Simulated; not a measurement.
# C8Ca4, r2SCAN: a self-consistent calculation at fixed positions

Program: an electronic-structure code (development build), plane waves with its own PAW datasets. The cell is strained, with displaced atoms. It was generated, and needn't be a real material.

## Input

Lengths are in Å, energies in eV and positions fractional. Keys for the starting density, mixing and convergence are left out.

```yaml
crystal:
  lattice:
    - [4.31028346, 6.08018947, 0.10072555]
    - [4.29634607, -6.08529591, 0.04602663]
    - [0.10704346, 0.22164843, -3.98498789]
  atoms:
    - { symbol: C, position: [0.31262144, 0.0604318, 0.81247761] }
    - { symbol: C, position: [0.6888981, 0.93939795, 0.18891399] }
    - { symbol: Ca, position: [0.51601682, 0.23425929, 0.28323116] }
    - { symbol: Ca, position: [0.48142011, 0.76453874, 0.7105946] }
    - { symbol: Ca, position: [0.98133079, 0.7658068, 0.21677273] }
    - { symbol: Ca, position: [0.01842895, 0.23339638, 0.78548062] }
    - { symbol: C, position: [0.19252601, 0.94593088, 0.68025695] }
    - { symbol: C, position: [0.81080007, 0.05693822, 0.32022177] }
    - { symbol: C, position: [0.7515534, 0.4292603, 0.68551016] }
    - { symbol: C, position: [0.24911268, 0.56896769, 0.31272787] }
    - { symbol: C, position: [0.75123137, 0.57409502, 0.8051856] }
    - { symbol: C, position: [0.25105276, 0.43319339, 0.19412338] }
kpoints:
  mp_grid: { grid: [3, 3, 5], shift: [0.5, 0.5, 0.5] }
magnetization:
  spin_polarized: false
scf:
  occupations: { method: fermi_dirac }
  lower_state_search: "off"
hamiltonian:
  pseudopotentials: { kind: paw }
  xc: r2scan
basis:
  ecutwfc: 500
```

## Result

- Free energy: -9297.8401 eV per cell, -774.8200 eV per atom (its zero depends on the PAW datasets)
- Energy extrapolated to zero smearing: -9297.8401 eV per cell
- Valence electrons: 72
- k-points at the start of the run: 23
- Spin: not polarised

Electrons near each atom are the smooth valence density's integral over a sphere (radii in Å: C 1.06, Ca 1.40). The spheres may overlap, only waves up to 11 Å⁻¹ are summed, and the values aren't ionic charges.

| Atom | Electrons |
|---|---|
| C 1 | 4.55 |
| C 2 | 4.50 |
| Ca 3 | 8.36 |
| Ca 4 | 8.36 |
| Ca 5 | 8.36 |
| Ca 6 | 8.36 |
| C 7 | 4.54 |
| C 8 | 4.50 |
| C 9 | 4.45 |
| C 10 | 4.63 |
| C 11 | 4.46 |
| C 12 | 4.63 |

Long-wave Fourier components of the smooth valence density, as its integral over the cell times exp(-iG·r), in electrons:

| h k l | d, Å | Re | Im |
|---|---|---|---|
| 1 0 0 | 7.024 | -0.08 | -0.15 |
| 0 1 0 | 7.023 | 3.80 | 0.07 |
| 1 -1 0 | 6.075 | 0.31 | 0.06 |
| 1 1 0 | 4.304 | -0.32 | 0.06 |
| 0 0 1 | 3.987 | -0.76 | -0.12 |
| 2 -1 0 | 3.665 | 8.03 | 0.16 |
| 1 -2 0 | 3.664 | 0.35 | -0.23 |
| 1 0 1 | 3.525 | 5.27 | 0.01 |
| 2 0 0 | 3.512 | 5.13 | 0.45 |
| 0 2 0 | 3.511 | -9.66 | -0.35 |
| 0 1 -1 | 3.500 | -0.19 | -0.36 |
| 0 1 1 | 3.436 | 0.13 | -0.16 |
| 1 -1 1 | 3.414 | -1.12 | -0.14 |
| 1 0 -1 | 3.413 | 1.79 | -0.04 |

This state isn't known to be the ground state.
